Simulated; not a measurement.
# Mg2Sn2Ni4, r2SCAN: a self-consistent calculation at fixed positions

Program: an electronic-structure code (development build), plane waves with its own PAW datasets. The cell is strained, with displaced atoms. It was generated, and needn't be a real material.

## Input

Lengths are in Å, energies in eV and positions fractional. Keys for the starting density, mixing and convergence are left out.

```yaml
crystal:
  lattice:
    - [-3.191943, -0.081106, 3.087603]
    - [3.122647, -0.007227, 3.018307]
    - [0.073879, 6.40402, -0.088333]
  atoms:
    - { symbol: Mg, position: [0.007917, 0.071092, 0.486369] }
    - { symbol: Mg, position: [0.499869, 0.511572, 0.016251] }
    - { symbol: Sn, position: [0.026384, 0.992315, 0.988812] }
    - { symbol: Sn, position: [0.488235, 0.492351, 0.509395] }
    - { symbol: Ni, position: [0.997485, 0.493294, 0.245955] }
    - { symbol: Ni, position: [0.497493, 0.999367, 0.756312] }
    - { symbol: Ni, position: [0.980513, 0.520212, 0.75701] }
    - { symbol: Ni, position: [0.489792, 0.984085, 0.248219] }
kpoints:
  mp_grid: { grid: [4, 4, 3], shift: [0.0, 0.0, 0.0] }
magnetization:
  spin_polarized: false
scf:
  occupations: { method: methfessel_paxton, width: 0.018 }
  lower_state_search: "off"
hamiltonian:
  pseudopotentials: { kind: paw }
  xc: r2scan
basis:
  ecutwfc: 500
```

## Result

- Free energy: -39312.2282 eV per cell, -4914.0285 eV per atom (its zero depends on the PAW datasets)
- Energy extrapolated to zero smearing: -39312.2281 eV per cell
- Valence electrons: 120
- k-points at the start of the run: 26
- Spin: not polarised

Electrons near each atom are the smooth valence density's integral over a sphere (radii in Å: Mg 1.40, Sn 1.40, Ni 1.38). The spheres may overlap, only waves up to 11 Å⁻¹ are summed, and the values aren't ionic charges.

| Atom | Electrons |
|---|---|
| Mg 1 | 9.18 |
| Mg 2 | 9.15 |
| Sn 3 | 12.42 |
| Sn 4 | 12.36 |
| Ni 5 | 17.63 |
| Ni 6 | 17.62 |
| Ni 7 | 17.64 |
| Ni 8 | 17.63 |

Long-wave Fourier components of the smooth valence density, as the integral over the cell of the density times exp(-iG·r), in electrons:

| h k l | d, Å | Re | Im |
|---|---|---|---|
| 0 0 1 | 6.401 | 2.01 | -0.15 |
| 1 0 0 | 4.436 | -0.22 | -2.05 |
| 0 1 0 | 4.340 | -0.74 | -0.01 |
| 1 0 -1 | 3.710 | 5.98 | -0.51 |
| 0 1 -1 | 3.599 | 5.26 | 4.41 |
| 1 0 1 | 3.586 | 1.38 | -0.32 |
| 0 1 1 | 3.586 | 2.60 | 5.34 |
| 0 0 2 | 3.200 | -24.8 | 1.29 |
| 1 -1 0 | 3.156 | -24.8 | -0.98 |
| 1 1 0 | 3.051 | -25.1 | -7.22 |
| 1 -1 -1 | 2.857 | -5.96 | -4.33 |
| 1 -1 1 | 2.805 | 3.42 | -3.98 |
| 1 1 -1 | 2.785 | 2.29 | 1.32 |
| 1 1 1 | 2.725 | -3.79 | 0.49 |

This state isn't known to be the ground state. Spin polarisation was switched off, and a magnetic state may lie much lower.
